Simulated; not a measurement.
# K6B2P4, PBEsol: a self-consistent calculation at fixed positions

Program: an electronic-structure code (development build), plane waves with its own PAW datasets. The cell is disordered. It was generated, and needn't be a real material.

## Input

Lengths are in Å, energies in eV and positions fractional. Keys for the starting density, mixing and convergence are left out.

```yaml
crystal:
  lattice:
    - [7.104945, -1.597843, 0.539874]
    - [-0.876005, 7.519228, -0.554629]
    - [0.120704, -0.180552, 6.797928]
  atoms:
    - { symbol: K, position: [0.556614, 0.37486, 0.052087] }
    - { symbol: K, position: [0.604625, 0.285419, 0.535639] }
    - { symbol: K, position: [0.251542, 0.867531, 0.720818] }
    - { symbol: K, position: [0.999669, 0.737734, 0.199201] }
    - { symbol: B, position: [0.861386, 0.666041, 0.606252] }
    - { symbol: B, position: [0.262823, 0.106988, 0.312354] }
    - { symbol: K, position: [0.981335, 0.216936, 0.124368] }
    - { symbol: K, position: [0.543107, 0.836043, 0.261772] }
    - { symbol: P, position: [0.627035, 0.749191, 0.809465] }
    - { symbol: P, position: [0.279824, 0.567121, 0.963571] }
    - { symbol: P, position: [0.934506, 0.189533, 0.681738] }
    - { symbol: P, position: [0.23894, 0.446095, 0.616969] }
kpoints:
  mp_grid: { grid: [3, 3, 3], shift: [0.0, 0.0, 0.0] }
magnetization:
  spin_polarized: false
scf:
  occupations: { method: methfessel_paxton, width: 0.0134 }
  lower_state_search: "off"
hamiltonian:
  pseudopotentials: { kind: paw }
  xc: pbesol
basis:
  ecutwfc: 420
```

## Result

- Free energy: -12352.8702 eV per cell, -1029.4059 eV per atom (its zero depends on the PAW datasets)
- Energy extrapolated to zero smearing: -12352.8701 eV per cell
- Valence electrons: 80
- k-points at the start of the run: 14
- Spin: not polarised

Electrons near each atom are the smooth valence density's integral over a sphere (radii in Å: K 1.40, B 1.15, P 1.39). The spheres may overlap, only waves up to 11 Å⁻¹ are summed, and the values aren't ionic charges.

| Atom | Electrons |
|---|---|
| K 1 | 7.87 |
| K 2 | 7.91 |
| K 3 | 7.88 |
| K 4 | 7.89 |
| B 5 | 2.12 |
| B 6 | 2.10 |
| K 7 | 7.89 |
| K 8 | 7.86 |
| P 9 | 4.16 |
| P 10 | 4.34 |
| P 11 | 4.11 |
| P 12 | 4.15 |

Long-wave Fourier components of the smooth valence density, as the integral over the cell of the density times exp(-iG·r), in electrons:

| h k l | d, Å | Re | Im |
|---|---|---|---|
| 0 1 0 | 7.134 | -2.47 | 0.73 |
| 1 0 0 | 6.866 | -3.44 | -1.70 |
| 0 0 1 | 6.751 | 3.32 | -2.91 |
| 1 -1 0 | 6.033 | -2.32 | -1.26 |
| 0 1 -1 | 5.094 | -4.69 | 4.38 |
| 1 0 1 | 4.984 | 7.74 | -3.34 |
| 1 -1 1 | 4.797 | 5.34 | 3.13 |
| 0 1 1 | 4.733 | -4.16 | -0.41 |
| 1 0 -1 | 4.660 | -2.41 | 1.00 |
| 1 1 0 | 4.293 | 9.72 | -1.84 |
| 1 -1 -1 | 4.250 | 4.71 | 8.39 |
| 1 -2 0 | 3.700 | -6.09 | 6.73 |
| 1 1 -1 | 3.627 | 2.29 | -8.48 |
| 1 1 1 | 3.619 | 5.23 | 4.87 |

This state isn't known to be the ground state.
